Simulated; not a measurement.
# Cu3VSb4, r2SCAN: a self-consistent calculation at fixed positions

Program: an electronic-structure code (development build), plane waves with its own PAW datasets. The cell is a known structure type with other elements put in, then strained and with its atoms displaced. It was generated, and needn't be a real material.

## Input

Lengths are in Å, energies in eV and positions fractional. Keys for the starting density, mixing and convergence are left out.

```yaml
crystal:
  lattice:
    - [5.670452, -0.076493, 0.066171]
    - [-0.076493, 5.406241, 0.022345]
    - [0.066171, 0.022345, 5.57167]
  atoms:
    - { symbol: Cu, position: [0.978329, 0.520888, 0.531301] }
    - { symbol: Cu, position: [0.489364, 0.031264, 0.534759] }
    - { symbol: Cu, position: [0.473147, 0.506487, 0.970143] }
    - { symbol: V, position: [0.486088, 0.481621, 0.513836] }
    - { symbol: Sb, position: [0.289659, 0.234375, 0.238458] }
    - { symbol: Sb, position: [0.285072, 0.772638, 0.765645] }
    - { symbol: Sb, position: [0.739284, 0.769085, 0.266095] }
    - { symbol: Sb, position: [0.720271, 0.265613, 0.75911] }
kpoints:
  mp_grid: { grid: [3, 4, 3], shift: [0.0, 0.5, 0.5] }
magnetization:
  spin_polarized: false
scf:
  occupations: { method: fermi_dirac }
  lower_state_search: "off"
hamiltonian:
  pseudopotentials: { kind: paw }
  xc: r2scan
basis:
  ecutwfc: 500
```

## Result

- Free energy: -48800.5054 eV per cell, -6100.0632 eV per atom (its zero depends on the PAW datasets)
- Energy extrapolated to zero smearing: -48800.4327 eV per cell
- Valence electrons: 130
- k-points at the start of the run: 18
- Spin: not polarised

Electrons near each atom are the smooth valence density's integral over a sphere (radii in Å: Cu 1.40, V 1.40, Sb 1.40). The spheres may overlap, only waves up to 11 Å⁻¹ are summed, and the values aren't ionic charges.

| Atom | Electrons |
|---|---|
| Cu 1 | 18.77 |
| Cu 2 | 19.58 |
| Cu 3 | 19.48 |
| V 4 | 13.04 |
| Sb 5 | 13.44 |
| Sb 6 | 13.71 |
| Sb 7 | 13.28 |
| Sb 8 | 13.74 |

Long-wave Fourier components of the smooth valence density, as its integral over the cell times exp(-iG·r), in electrons:

| h k l | d, Å | Re | Im |
|---|---|---|---|
| 1 0 0 | 5.668 | -37.6 | -2.29 |
| 0 0 1 | 5.570 | -26.6 | 11.5 |
| 0 1 0 | 5.405 | -25.3 | -1.82 |
| 1 0 1 | 4.021 | -5.55 | -10.4 |
| 1 -1 0 | 3.967 | -5.71 | -9.26 |
| 1 0 -1 | 3.926 | -6.59 | 0.01 |
| 0 1 1 | 3.896 | -5.36 | -4.04 |
| 0 1 -1 | 3.862 | -5.98 | 6.75 |
| 1 1 0 | 3.858 | -6.82 | 5.32 |
| 1 -1 1 | 3.247 | 33.9 | -28.3 |
| 1 -1 -1 | 3.216 | 30.8 | 49.3 |
| 1 1 1 | 3.205 | 40.4 | 31.9 |
| 1 1 -1 | 3.139 | 33.2 | -35.2 |
| 2 0 0 | 2.834 | 17.6 | 15.3 |

This state isn't known to be the ground state.
